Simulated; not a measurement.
# BiPd, PBE: a self-consistent calculation at fixed positions

Program: an electronic-structure code (development build), plane waves with its own PAW datasets. The cell is a crystal's, with a point defect. It was generated, and needn't be a real material.

## Input

Lengths are in Å, energies in eV and positions fractional. Keys for the starting density, mixing and convergence are left out.

```yaml
crystal:
  lattice:
    - [3.605177, -0.02247, 0.022252]
    - [-0.02247, 3.588939, 0.022573]
    - [0.022252, 0.022573, 3.548855]
  atoms:
    - { symbol: Bi, position: [0.99367, 0.029669, 0.028493] }
    - { symbol: Pd, position: [0.523082, 0.531288, 0.503473] }
kpoints:
  mp_grid: { grid: [5, 5, 5], shift: [0.5, 0.0, 0.5] }
magnetization:
  spin_polarized: false
scf:
  occupations: { method: fermi_dirac }
  lower_state_search: "off"
hamiltonian:
  pseudopotentials: { kind: paw }
  xc: pbe
basis:
  ecutwfc: 420
```

## Result

- Free energy: -19369.8491 eV per cell, -9684.9246 eV per atom (its zero depends on the PAW datasets)
- Energy extrapolated to zero smearing: -19369.8324 eV per cell
- Valence electrons: 33
- k-points at the start of the run: 63
- Spin: not polarised

Electrons near each atom are the smooth valence density's integral over a sphere (radii in Å: Bi 1.40, Pd 1.40). The spheres may overlap, only waves up to 11 Å⁻¹ are summed, and the values aren't ionic charges.

| Atom | Electrons |
|---|---|
| Bi 1 | 12.73 |
| Pd 2 | 17.13 |

Long-wave Fourier components of the smooth valence density, as its integral over the cell times exp(-iG·r), in electrons:

| h k l | d, Å | Re | Im |
|---|---|---|---|
| 1 0 0 | 3.605 | -3.76 | 2.29 |
| 0 1 0 | 3.588 | -3.79 | 0.85 |
| 0 0 1 | 3.548 | -4.04 | -1.36 |
| 1 -1 0 | 2.559 | 16.4 | 1.96 |
| 1 0 1 | 2.545 | 16.3 | -2.56 |
| 0 1 1 | 2.539 | 15.8 | -4.45 |
| 1 1 0 | 2.527 | 15.7 | -4.29 |
| 1 0 -1 | 2.513 | 16.0 | 0.13 |
| 0 1 -1 | 2.507 | 16.0 | -1.78 |
| 1 1 1 | 2.076 | -2.85 | 1.27 |
| 1 -1 -1 | 2.076 | -3.47 | 1.28 |
| 1 -1 1 | 2.076 | -3.11 | -0.01 |
| 1 1 -1 | 2.041 | -2.69 | 2.54 |
| 2 0 0 | 1.802 | 9.55 | -1.52 |

This state isn't known to be the ground state.
